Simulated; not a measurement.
# Sn2Ni2Nd, r2SCAN: a self-consistent calculation at fixed positions

Program: an electronic-structure code (development build), plane waves with its own PAW datasets. The cell is a known structure type with other elements put in, at an estimated volume. It was generated, and needn't be a real material.

## Input

Lengths are in Å, energies in eV and positions fractional. Keys for the starting density, mixing and convergence are left out.

```yaml
crystal:
  lattice:
    - [0.0, 4.40968, 0.0]
    - [4.40968, 0.0, 0.0]
    - [2.20484, 2.20484, -5.24784]
  atoms:
    - { symbol: Sn, position: [0.369, 0.369, 0.262] }
    - { symbol: Sn, position: [0.631, 0.631, 0.738] }
    - { symbol: Ni, position: [0.25, 0.75, 0.5] }
    - { symbol: Ni, position: [0.75, 0.25, 0.5] }
    - { symbol: Nd, position: [0.0, 0.0, 0.0] }
kpoints:
  mp_grid: { grid: [5, 5, 4], shift: [0.0, 0.0, 0.5] }
magnetization:
  spin_polarized: false
scf:
  occupations: { method: fermi_dirac, width: 0.0924 }
  lower_state_search: standard
hamiltonian:
  pseudopotentials: { kind: paw }
  xc: r2scan
basis:
  ecutwfc: 500
```

## Result

- Free energy: -31112.5463 eV per cell, -6222.5093 eV per atom (its zero depends on the PAW datasets)
- Energy extrapolated to zero smearing: -31112.3527 eV per cell
- Valence electrons: 78
- k-points at the start of the run: 50 (the crystal's symmetry wasn't imposed)
- Spin: not polarised

Electrons near each atom are the smooth valence density's integral over a sphere (radii in Å: Sn 1.40, Ni 1.38, Nd 1.40). The spheres may overlap, only waves up to 11 Å⁻¹ are summed, and the values aren't ionic charges.

| Atom | Electrons |
|---|---|
| Sn 1 | 12.53 |
| Sn 2 | 12.53 |
| Ni 3 | 17.71 |
| Ni 4 | 17.71 |
| Nd 5 | 11.41 |

Long-wave Fourier components of the smooth valence density, as its integral over the cell times exp(-iG·r), in electrons:

| h k l | d, Å | Re | Im |
|---|---|---|---|
| 0 0 1 | 5.248 | -23.9 | 0.00 |
| 0 1 0 | 4.065 | -4.96 | 0.00 |
| 0 1 1 | 4.065 | -4.96 | 0.00 |
| 1 0 0 | 4.065 | -4.96 | 0.00 |
| 1 0 1 | 4.065 | -4.96 | 0.00 |
| 1 1 1 | 3.118 | -4.21 | 0.00 |
| 1 -1 0 | 3.118 | -4.21 | 0.00 |
| 0 1 2 | 2.741 | 17.5 | 0.00 |
| 0 1 -1 | 2.741 | 17.5 | 0.00 |
| 1 0 2 | 2.741 | 17.5 | 0.00 |
| 1 0 -1 | 2.741 | 17.5 | 0.00 |
| 1 1 0 | 2.681 | 30.2 | 0.00 |
| 1 1 2 | 2.681 | 30.2 | 0.00 |
| 1 -1 1 | 2.681 | 30.2 | 0.00 |

This state isn't known to be the ground state.
